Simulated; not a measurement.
# WCl6, PBE: a self-consistent calculation at fixed positions

Program: an electronic-structure code (development build), plane waves with its own PAW datasets. The cell is disordered. It was generated, and needn't be a real material.

## Input

Lengths are in Å, energies in eV and positions fractional. Keys for the starting density, mixing and convergence are left out.

```yaml
crystal:
  lattice:
    - [6.210691, -0.481492, -0.067811]
    - [0.010589, 5.393547, -0.276978]
    - [-0.951593, 0.236655, 5.960512]
  atoms:
    - { symbol: W, position: [0.23879, 0.337523, 0.188384] }
    - { symbol: Cl, position: [0.923865, 0.176407, 0.634542] }
    - { symbol: Cl, position: [0.718099, 0.089278, 0.161593] }
    - { symbol: Cl, position: [0.352653, 0.820742, 0.860985] }
    - { symbol: Cl, position: [0.888764, 0.720607, 0.890306] }
    - { symbol: Cl, position: [0.86312, 0.647386, 0.403311] }
    - { symbol: Cl, position: [0.5206, 0.347961, 0.753313] }
kpoints:
  mp_grid: { grid: [3, 4, 3], shift: [0.0, 0.5, 0.5] }
magnetization:
  spin_polarized: false
scf:
  occupations: { method: fermi_dirac }
  lower_state_search: "off"
hamiltonian:
  pseudopotentials: { kind: paw }
  xc: pbe
basis:
  ecutwfc: 420
```

## Result

- Free energy: -16851.5175 eV per cell, -2407.3596 eV per atom (its zero depends on the PAW datasets)
- Energy extrapolated to zero smearing: -16851.2317 eV per cell
- Valence electrons: 56
- k-points at the start of the run: 18
- Spin: not polarised

Electrons near each atom are the smooth valence density's integral over a sphere (radii in Å: W 1.40, Cl 1.28). The spheres may overlap, only waves up to 11 Å⁻¹ are summed, and the values aren't ionic charges.

| Atom | Electrons |
|---|---|
| W 1 | 11.48 |
| Cl 2 | 5.93 |
| Cl 3 | 5.94 |
| Cl 4 | 5.94 |
| Cl 5 | 5.92 |
| Cl 6 | 5.93 |
| Cl 7 | 5.94 |

Long-wave Fourier components of the smooth valence density, as its integral over the cell times exp(-iG·r), in electrons:

| h k l | d, Å | Re | Im |
|---|---|---|---|
| 1 0 0 | 6.120 | 3.87 | 1.50 |
| 0 0 1 | 5.950 | 7.06 | -0.22 |
| 0 1 0 | 5.384 | -3.63 | -6.70 |
| 1 0 -1 | 4.689 | -1.20 | -2.75 |
| 1 -1 0 | 4.208 | 5.13 | 1.54 |
| 0 1 -1 | 4.043 | 8.21 | -0.89 |
| 0 1 1 | 3.943 | -4.55 | 4.16 |
| 1 0 1 | 3.940 | -8.23 | -8.37 |
| 1 1 0 | 3.895 | -5.52 | 8.22 |
| 1 -1 -1 | 3.608 | -7.77 | 5.98 |
| 1 1 -1 | 3.468 | -8.84 | -8.02 |
| 1 -1 1 | 3.286 | 5.88 | -2.43 |
| 1 1 1 | 3.083 | 4.25 | 15.0 |
| 2 0 0 | 3.060 | -5.90 | 9.82 |

This state isn't known to be the ground state.
